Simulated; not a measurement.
# O2H2Na2Co, HSE06: a self-consistent calculation at fixed positions

Program: an electronic-structure code (development build), plane waves with its own PAW datasets. The cell is a crystal's, with a point defect. It was generated, and needn't be a real material.

## Input

Lengths are in Å, energies in eV and positions fractional. Keys for the starting density, mixing and convergence are left out.

```yaml
crystal:
  lattice:
    - [3.573007, -0.039868, -0.021119]
    - [-0.04106, 3.693168, 0.006911]
    - [1.326338, -0.003734, 6.10344]
  atoms:
    - { symbol: O, position: [0.161576, 0.246287, 0.237403] }
    - { symbol: O, position: [0.840259, 0.744144, 0.761604] }
    - { symbol: H, position: [0.070292, 0.251192, 0.386292] }
    - { symbol: H, position: [0.931468, 0.745655, 0.605772] }
    - { symbol: Na, position: [0.31946, 0.2481, 0.822908] }
    - { symbol: Na, position: [0.686758, 0.742201, 0.175145] }
    - { symbol: Co, position: [0.94512, 0.46028, 0.555982] }
kpoints:
  mp_grid: { grid: [3, 3, 2], shift: [0, 0, 0] }
magnetization:
  spin_polarized: false
scf:
  occupations: { method: fermi_dirac, width: 0.0323 }
hamiltonian:
  pseudopotentials: { kind: paw }
  xc: hse06
basis:
  ecutwfc: 420
```

## Result

The hybrid ran on the mesh above. Its free energy and density were then corrected to a 5×5×3 mesh, by adding the change that a PBE run showed between the two meshes.

- Free energy: -9256.0048 eV per cell, -1322.2864 eV per atom (its zero depends on the PAW datasets)
- Valence electrons: 49
- k-points at the start of the run: 10
- Spin: not polarised

Electrons near each atom are the smooth valence density's integral over a sphere (radii in Å: O 0.95, H 0.66, Na 1.40, Co 1.39). The spheres may overlap, only waves up to 11 Å⁻¹ are summed, and the values aren't ionic charges.

| Atom | Electrons |
|---|---|
| O 1 | 5.86 |
| O 2 | 6.01 |
| H 3 | 1.39 |
| H 4 | 1.74 |
| Na 5 | 8.38 |
| Na 6 | 8.24 |
| Co 7 | 18.31 |

Long-wave Fourier components of the smooth valence density, as the integral over the cell of the density times exp(-iG·r), in electrons:

| h k l | d, Å | Re | Im |
|---|---|---|---|
| 0 0 1 | 6.111 | -8.01 | 5.41 |
| 0 1 0 | 3.692 | -13.8 | -3.37 |
| 1 0 0 | 3.495 | 13.5 | 4.66 |
| 1 0 1 | 3.347 | -13.5 | -0.01 |
| 0 1 1 | 3.165 | 15.0 | -1.31 |
| 0 1 -1 | 3.155 | 8.54 | 7.24 |
| 0 0 2 | 3.056 | -7.23 | -8.54 |
| 1 0 -1 | 2.795 | -15.1 | -7.58 |
| 1 0 2 | 2.580 | 18.4 | -4.18 |
| 1 -1 0 | 2.567 | 7.03 | -2.00 |
| 1 1 0 | 2.510 | -27.8 | -6.64 |
| 1 -1 1 | 2.504 | 25.3 | -3.39 |
| 1 1 1 | 2.456 | -3.23 | 2.35 |
| 0 1 2 | 2.358 | -0.72 | 5.46 |

This state isn't known to be the ground state. Spin polarisation was switched off, and a magnetic state may lie much lower.
